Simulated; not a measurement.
# Cl4N4Ti4, a composed functional: a self-consistent calculation at fixed positions

Program: an electronic-structure code (development build), plane waves with its own PAW datasets. The cell is strained, with displaced atoms. It was generated, and needn't be a real material.

## Input

Lengths are in Å, energies in eV and positions fractional. Keys for the starting density, mixing and convergence are left out.

```yaml
crystal:
  lattice:
    - [3.951158, 3.261768, 0.009816]
    - [-4.001138, 3.322164, 0.0636]
    - [-0.053299, 0.087917, 7.689289]
  atoms:
    - { symbol: Cl, position: [0.983145, 0.975529, 0.320885] }
    - { symbol: Cl, position: [0.546643, 0.49263, 0.314983] }
    - { symbol: Cl, position: [0.486444, 0.03204, 0.670657] }
    - { symbol: Cl, position: [0.015812, 0.489707, 0.677054] }
    - { symbol: "N", position: [0.000254, 0.001072, 0.938767] }
    - { symbol: "N", position: [0.514228, 0.509519, 0.94661] }
    - { symbol: "N", position: [0.497209, 0.992323, 0.055295] }
    - { symbol: "N", position: [0.002652, 0.487609, 0.059254] }
    - { symbol: Ti, position: [0.249688, 0.256748, 0.094623] }
    - { symbol: Ti, position: [0.742385, 0.744492, 0.109877] }
    - { symbol: Ti, position: [0.764349, 0.22904, 0.897614] }
    - { symbol: Ti, position: [0.281134, 0.759289, 0.896625] }
kpoints:
  mp_grid: { grid: [4, 4, 3], shift: [0.0, 0.5, 0.0] }
magnetization:
  spin_polarized: false
scf:
  occupations: { method: fermi_dirac }
  lower_state_search: "off"
hamiltonian:
  pseudopotentials: { kind: paw }
  xc: { exchange: pbe, correlation: vwn5 }
basis:
  ecutwfc: 420
```

## Result

- Free energy: -16062.9242 eV per cell, -1338.5770 eV per atom (its zero depends on the PAW datasets)
- Energy extrapolated to zero smearing: -16062.9238 eV per cell
- Valence electrons: 96
- k-points at the start of the run: 24
- Spin: not polarised

Electrons near each atom are the smooth valence density's integral over a sphere (radii in Å: Cl 1.28, N 1.02, Ti 1.40). The spheres may overlap, only waves up to 11 Å⁻¹ are summed, and the values aren't ionic charges.

| Atom | Electrons |
|---|---|
| Cl 1 | 6.33 |
| Cl 2 | 6.38 |
| Cl 3 | 6.32 |
| Cl 4 | 6.31 |
| N 5 | 5.02 |
| N 6 | 5.02 |
| N 7 | 5.05 |
| N 8 | 4.97 |
| Ti 9 | 11.54 |
| Ti 10 | 11.74 |
| Ti 11 | 11.63 |
| Ti 12 | 11.54 |

Long-wave Fourier components of the smooth valence density, as its integral over the cell times exp(-iG·r), in electrons:

| h k l | d, Å | Re | Im |
|---|---|---|---|
| 0 0 1 | 7.687 | 41.4 | -0.17 |
| 0 1 0 | 5.108 | 0.92 | -0.68 |
| 1 0 0 | 5.033 | -1.15 | 1.55 |
| 0 1 1 | 4.306 | 2.69 | 1.62 |
| 1 0 1 | 4.228 | 1.84 | -0.75 |
| 0 1 -1 | 4.204 | -1.64 | -1.68 |
| 1 0 -1 | 4.194 | -4.32 | -0.33 |
| 1 -1 0 | 3.975 | 0.28 | 1.73 |
| 0 0 2 | 3.844 | 10.3 | -0.52 |
| 1 -1 -1 | 3.551 | 2.97 | 32.7 |
| 1 -1 1 | 3.512 | -1.65 | -24.4 |
| 1 1 0 | 3.291 | -0.49 | -2.40 |
| 0 1 2 | 3.110 | -0.34 | 1.31 |
| 1 0 2 | 3.068 | -2.31 | -1.53 |

This state isn't known to be the ground state.
